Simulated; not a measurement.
# I2Na2P4F4, r2SCAN: a self-consistent calculation at fixed positions

Program: an electronic-structure code (development build), plane waves with its own PAW datasets. The cell is a known structure type with other elements put in, at an estimated volume. It was generated, and needn't be a real material.

## Input

Lengths are in Å, energies in eV and positions fractional. Keys for the starting density, mixing and convergence are left out.

```yaml
crystal:
  lattice:
    - [3.650365, 3.832022, 0.0]
    - [3.650365, -3.832022, 0.0]
    - [0.0, 0.0, -7.744968]
  atoms:
    - { symbol: I, position: [0.53831, 0.46169, 0.75] }
    - { symbol: I, position: [0.46169, 0.53831, 0.25] }
    - { symbol: Na, position: [0.0, 0.0, 0.0] }
    - { symbol: Na, position: [0.0, 0.0, 0.5] }
    - { symbol: P, position: [0.6881, 0.3119, 0.9388] }
    - { symbol: P, position: [0.3119, 0.6881, 0.4388] }
    - { symbol: P, position: [0.3119, 0.6881, 0.0612] }
    - { symbol: P, position: [0.6881, 0.3119, 0.5612] }
    - { symbol: F, position: [0.248, 0.1736, 0.75] }
    - { symbol: F, position: [0.752, 0.8264, 0.25] }
    - { symbol: F, position: [0.1736, 0.248, 0.25] }
    - { symbol: F, position: [0.8264, 0.752, 0.75] }
kpoints:
  mp_grid: { grid: [4, 4, 3], shift: [0.5, 0.5, 0.5] }
magnetization:
  spin_polarized: false
scf:
  occupations: { method: gaussian, width: 0.0766 }
  lower_state_search: "off"
hamiltonian:
  pseudopotentials: { kind: paw }
  xc: r2scan
basis:
  ecutwfc: 500
```

## Result

- Free energy: -24283.7927 eV per cell, -2023.6494 eV per atom (its zero depends on the PAW datasets)
- Energy extrapolated to zero smearing: -24283.7867 eV per cell
- Valence electrons: 100
- k-points at the start of the run: 12
- Spin: not polarised

Electrons near each atom are the smooth valence density's integral over a sphere (radii in Å: I 1.40, Na 1.40, P 1.39, F 0.96). The spheres may overlap, only waves up to 11 Å⁻¹ are summed, and the values aren't ionic charges.

| Atom | Electrons |
|---|---|
| I 1 | 16.40 |
| I 2 | 16.40 |
| Na 3 | 8.46 |
| Na 4 | 8.46 |
| P 5 | 5.52 |
| P 6 | 5.52 |
| P 7 | 5.52 |
| P 8 | 5.52 |
| F 9 | 6.73 |
| F 10 | 6.73 |
| F 11 | 6.73 |
| F 12 | 6.73 |

Long-wave Fourier components of the smooth valence density, as its integral over the cell times exp(-iG·r), in electrons:

| h k l | d, Å | Re | Im |
|---|---|---|---|
| 0 1 0 | 5.286 | -10.3 | 0.00 |
| 1 0 0 | 5.286 | -10.3 | 0.00 |
| 0 1 1 | 4.366 | 9.03 | 0.00 |
| 0 1 -1 | 4.366 | -9.03 | 0.00 |
| 1 0 1 | 4.366 | -9.03 | 0.00 |
| 1 0 -1 | 4.366 | 9.03 | 0.00 |
| 0 0 2 | 3.873 | -26.0 | 0.00 |
| 1 -1 0 | 3.832 | 49.5 | 0.00 |
| 1 1 0 | 3.650 | 26.4 | 0.00 |
| 1 -1 1 | 3.435 | 23.2 | 0.00 |
| 1 -1 -1 | 3.435 | -23.2 | 0.00 |
| 0 1 2 | 3.124 | 26.0 | 0.00 |
| 0 1 -2 | 3.124 | 26.0 | 0.00 |
| 1 0 2 | 3.124 | 26.0 | 0.00 |

This state isn't known to be the ground state.
